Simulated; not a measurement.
# Al4F12Mg2W2O8, a composed functional: a self-consistent calculation at fixed positions

Program: an electronic-structure code (development build), plane waves with its own PAW datasets. The cell is a stack of two films. It was generated, and needn't be a real material.

## Input

Lengths are in Å, energies in eV and positions fractional. Keys for the starting density, mixing and convergence are left out.

```yaml
crystal:
  lattice:
    - [5.310776, -0.033418, 0.011874]
    - [0.030629, -4.852134, 0.010204]
    - [0.02814, -0.026383, 12.598922]
  atoms:
    - { symbol: Al, position: [0.985886, 0.315191, 0.075549] }
    - { symbol: Al, position: [0.484248, 0.832153, 0.346717] }
    - { symbol: Al, position: [0.486125, 0.810332, 0.078363] }
    - { symbol: Al, position: [0.994297, 0.334693, 0.343562] }
    - { symbol: F, position: [0.77449, 0.595665, 0.056495] }
    - { symbol: F, position: [0.271865, 0.116713, 0.323662] }
    - { symbol: F, position: [0.911967, 0.319798, 0.21051] }
    - { symbol: F, position: [0.419183, 0.842796, 0.479211] }
    - { symbol: F, position: [0.275746, 0.537414, 0.095202] }
    - { symbol: F, position: [0.777369, 0.043987, 0.366785] }
    - { symbol: F, position: [0.208825, 0.031408, 0.096321] }
    - { symbol: F, position: [0.696689, 0.557854, 0.36522] }
    - { symbol: F, position: [0.554627, 0.824617, 0.21227] }
    - { symbol: F, position: [0.055467, 0.34572, 0.482514] }
    - { symbol: F, position: [0.698505, 0.107174, 0.055627] }
    - { symbol: F, position: [0.195322, 0.617778, 0.330135] }
    - { symbol: Mg, position: [0.043707, 0.22422, 0.591017] }
    - { symbol: Mg, position: [0.701442, 0.220178, 0.794043] }
    - { symbol: W, position: [0.561545, 0.718507, 0.594889], spin: 1.0 }
    - { symbol: W, position: [0.198971, 0.716579, 0.79932], spin: 1.0 }
    - { symbol: O, position: [0.493906, 0.930688, 0.866825] }
    - { symbol: O, position: [0.485266, 0.50947, 0.715817] }
    - { symbol: O, position: [0.27569, 0.491257, 0.924291] }
    - { symbol: O, position: [0.268712, 0.938209, 0.668829] }
    - { symbol: O, position: [0.757727, 0.981721, 0.650153] }
    - { symbol: O, position: [0.767245, 0.459708, 0.939155] }
    - { symbol: O, position: [0.009269, 0.470225, 0.731576] }
    - { symbol: O, position: [0.008442, 0.971236, 0.852353] }
kpoints:
  mp_grid: { grid: [4, 4, 2], shift: [0.0, 0.0, 0.0] }
magnetization:
  spin_polarized: true
scf:
  occupations: { method: fermi_dirac }
hamiltonian:
  pseudopotentials: { kind: paw }
  xc: { exchange: { slater: 0.2, rpw86: 0.8 }, correlation: pbe }
basis:
  ecutwfc: 420
```

## Result

- Free energy: -41019.4223 eV per cell, -1464.9794 eV per atom (its zero depends on the PAW datasets)
- Energy extrapolated to zero smearing: -41019.3411 eV per cell
- Valence electrons: 192
- k-points at the start of the run: 20
- Spin: collinear
- Total spin moment of the cell: about -0.1 μB

Electrons near each atom are the smooth valence density's integral over a sphere (radii in Å: Al 1.40, F 0.96, Mg 1.40, W 1.40, O 0.95). The spheres may overlap, only waves up to 11 Å⁻¹ are summed, and the values aren't ionic charges. The spin moments are the program's own, from other spheres that don't overlap.

| Atom | Electrons | Spin moment, μB |
|---|---|---|
| Al 1 | 4.01 | 0.00 |
| Al 2 | 5.06 | 0.00 |
| Al 3 | 4.08 | 0.00 |
| Al 4 | 4.65 | 0.00 |
| F 5 | 6.86 | -0.18 |
| F 6 | 6.82 | 0.00 |
| F 7 | 6.85 | 0.00 |
| F 8 | 6.99 | 0.03 |
| F 9 | 6.81 | 0.00 |
| F 10 | 6.79 | 0.00 |
| F 11 | 6.80 | 0.00 |
| F 12 | 6.81 | 0.02 |
| F 13 | 6.86 | 0.00 |
| F 14 | 6.97 | 0.01 |
| F 15 | 6.79 | -0.01 |
| F 16 | 6.82 | 0.00 |
| Mg 17 | 11.29 | 0.00 |
| Mg 18 | 9.40 | -0.01 |
| W 19 | 13.53 | 0.46 |
| W 20 | 13.70 | 0.02 |
| O 21 | 5.57 | -0.31 |
| O 22 | 5.80 | 0.04 |
| O 23 | 5.56 | -0.24 |
| O 24 | 5.74 | 0.05 |
| O 25 | 5.76 | 0.03 |
| O 26 | 5.46 | -0.86 |
| O 27 | 5.81 | -0.01 |
| O 28 | 5.79 | -0.03 |

Long-wave Fourier components of the smooth valence density, as its integral over the cell times exp(-iG·r), in electrons:

| h k l | d, Å | Re | Im |
|---|---|---|---|
| 0 0 1 | 12.599 | -2.20 | 13.6 |
| 0 0 2 | 6.299 | -11.7 | -1.08 |
| 1 0 0 | 5.310 | -2.01 | -1.54 |
| 1 0 1 | 4.901 | 3.32 | 2.42 |
| 1 0 -1 | 4.886 | -2.23 | 2.77 |
| 0 1 0 | 4.852 | -1.96 | 7.75 |
| 0 1 1 | 4.534 | -12.2 | -1.64 |
| 0 1 -1 | 4.521 | -0.98 | -2.50 |
| 0 0 3 | 4.200 | 6.68 | -12.6 |
| 1 0 2 | 4.069 | 0.49 | 7.04 |
| 1 0 -2 | 4.051 | -3.55 | 1.90 |
| 0 1 2 | 3.852 | -4.23 | -6.03 |
| 0 1 -2 | 3.836 | -2.78 | 0.52 |
| 1 1 0 | 3.605 | 5.08 | -29.8 |

This state isn't known to be the ground state.
